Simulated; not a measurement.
# Bi8Au2Ag2, PBE: a self-consistent calculation at fixed positions

Program: an electronic-structure code (development build), plane waves with its own PAW datasets. The cell is a known structure type with other elements put in, then strained and with its atoms displaced. It was generated, and needn't be a real material.

## Input

Lengths are in Å, energies in eV and positions fractional. Keys for the starting density, mixing and convergence are left out.

```yaml
crystal:
  lattice:
    - [-3.073869, 0.024312, 8.258346]
    - [-0.010924, 4.501744, 0.009105]
    - [-8.930864, 0.021799, 0.005703]
  atoms:
    - { symbol: Bi, position: [0.993341, 0.123152, 0.674227] }
    - { symbol: Bi, position: [0.496404, 0.075343, 0.753123] }
    - { symbol: Bi, position: [0.013328, 0.005034, 0.340385] }
    - { symbol: Bi, position: [0.50196, 0.974009, 0.177028] }
    - { symbol: Au, position: [0.028152, 0.090513, 0.998558] }
    - { symbol: Au, position: [0.496044, 0.048509, 0.489458] }
    - { symbol: Ag, position: [0.272566, 0.451477, 0.227256] }
    - { symbol: Ag, position: [0.767014, 0.509721, 0.773418] }
    - { symbol: Bi, position: [0.262429, 0.435163, 0.918899] }
    - { symbol: Bi, position: [0.299149, 0.437678, 0.523922] }
    - { symbol: Bi, position: [0.760997, 0.566806, 0.027012] }
    - { symbol: Bi, position: [0.734513, 0.555736, 0.500119] }
kpoints:
  mp_grid: { grid: [2, 4, 2], shift: [0.5, 0.5, 0.0] }
magnetization:
  spin_polarized: false
scf:
  occupations: { method: fermi_dirac }
  lower_state_search: "off"
hamiltonian:
  pseudopotentials: { kind: paw }
  xc: pbe
basis:
  ecutwfc: 420
```

## Result

- Free energy: -140644.7476 eV per cell, -11720.3956 eV per atom (its zero depends on the PAW datasets)
- Energy extrapolated to zero smearing: -140644.6750 eV per cell
- Valence electrons: 196
- k-points at the start of the run: 8
- Spin: not polarised

Electrons near each atom are the smooth valence density's integral over a sphere (radii in Å: Bi 1.40, Au 1.40, Ag 1.40). The spheres may overlap, only waves up to 11 Å⁻¹ are summed, and the values aren't ionic charges.

| Atom | Electrons |
|---|---|
| Bi 1 | 12.91 |
| Bi 2 | 13.15 |
| Bi 3 | 12.80 |
| Bi 4 | 12.86 |
| Au 5 | 17.88 |
| Au 6 | 18.28 |
| Ag 7 | 18.12 |
| Ag 8 | 18.60 |
| Bi 9 | 13.06 |
| Bi 10 | 13.03 |
| Bi 11 | 13.07 |
| Bi 12 | 12.88 |

Long-wave Fourier components of the smooth valence density, as its integral over the cell times exp(-iG·r), in electrons:

| h k l | d, Å | Re | Im |
|---|---|---|---|
| 0 0 1 | 8.368 | -3.75 | 7.33 |
| 1 0 0 | 8.256 | -6.47 | -3.59 |
| 1 0 1 | 7.286 | -4.56 | 2.29 |
| 1 0 -1 | 5.059 | 42.5 | -4.71 |
| 0 1 0 | 4.502 | -4.48 | -27.9 |
| 1 0 2 | 4.404 | 5.38 | 11.1 |
| 2 0 1 | 4.355 | -14.7 | -9.63 |
| 0 0 2 | 4.184 | 8.51 | -2.26 |
| 2 0 0 | 4.128 | 0.97 | 9.49 |
| 0 1 1 | 3.970 | 1.39 | -6.76 |
| 0 1 -1 | 3.959 | -18.1 | 8.78 |
| 1 1 0 | 3.959 | -21.0 | -9.82 |
| 1 -1 0 | 3.946 | 22.5 | 1.20 |
| 1 1 1 | 3.841 | 26.4 | -12.8 |

This state isn't known to be the ground state.
